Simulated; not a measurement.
# S4Cu2Al2, r2SCAN: a self-consistent calculation at fixed positions

Program: an electronic-structure code (development build), plane waves with its own PAW datasets. The cell is a known structure type with other elements put in, then strained and with its atoms displaced. It was generated, and needn't be a real material.

## Input

Lengths are in Å, energies in eV and positions fractional. Keys for the starting density, mixing and convergence are left out.

```yaml
crystal:
  lattice:
    - [-0.000468, 5.421627, 0.000256]
    - [5.423515, -0.000468, 0.000886]
    - [2.710663, 2.710331, -5.270072]
  atoms:
    - { symbol: S, position: [0.382022, 0.359456, 0.759616] }
    - { symbol: S, position: [0.59264, 0.143607, 0.258961] }
    - { symbol: S, position: [0.864209, 0.896512, 0.747192] }
    - { symbol: S, position: [0.13065, 0.626634, 0.262244] }
    - { symbol: Cu, position: [0.961287, 0.982054, 0.023502] }
    - { symbol: Cu, position: [0.760017, 0.219011, 0.479007] }
    - { symbol: Al, position: [0.490008, 0.519764, 0.001104] }
    - { symbol: Al, position: [0.243853, 0.717691, 0.530294] }
kpoints:
  mp_grid: { grid: [4, 4, 4], shift: [0.0, 0.0, 0.0] }
magnetization:
  spin_polarized: true
scf:
  occupations: { method: tetrahedron }
hamiltonian:
  pseudopotentials: { kind: paw }
  xc: r2scan
basis:
  ecutwfc: 500
```

## Result

- Free energy: -17973.7270 eV per cell, -2246.7159 eV per atom (its zero depends on the PAW datasets)
- Valence electrons: 68
- k-points at the start of the run: 36
- Spin: collinear, with every site's spin moment under 0.01 μB

Electrons near each atom are the smooth valence density's integral over a sphere (radii in Å: S 1.32, Cu 1.40, Al 1.40). The spheres may overlap, only waves up to 11 Å⁻¹ are summed, and the values aren't ionic charges.

| Atom | Electrons |
|---|---|
| S 1 | 5.48 |
| S 2 | 5.58 |
| S 3 | 5.55 |
| S 4 | 5.52 |
| Cu 5 | 18.58 |
| Cu 6 | 18.86 |
| Al 7 | 2.33 |
| Al 8 | 2.19 |

Long-wave Fourier components of the smooth valence density, as the integral over the cell of the density times exp(-iG·r), in electrons:

| h k l | d, Å | Re | Im |
|---|---|---|---|
| 0 0 1 | 5.271 | -0.41 | -4.54 |
| 0 1 0 | 4.823 | 18.8 | -14.2 |
| 0 1 1 | 4.822 | 10.4 | 15.0 |
| 1 0 0 | 4.822 | 15.1 | 19.0 |
| 1 0 1 | 4.821 | 15.4 | -13.7 |
| 1 -1 0 | 3.835 | 0.53 | 5.67 |
| 1 1 1 | 3.834 | 0.20 | -1.12 |
| 1 -1 1 | 3.101 | 29.9 | 8.84 |
| 1 1 0 | 3.101 | 29.4 | 18.4 |
| 1 -1 -1 | 3.101 | 30.3 | -12.4 |
| 1 1 2 | 3.100 | 28.5 | -4.64 |
| 0 1 -1 | 2.949 | 12.6 | 17.2 |
| 1 0 -1 | 2.949 | 10.7 | -8.63 |
| 1 0 2 | 2.949 | 12.1 | 13.2 |

This state isn't known to be the ground state.
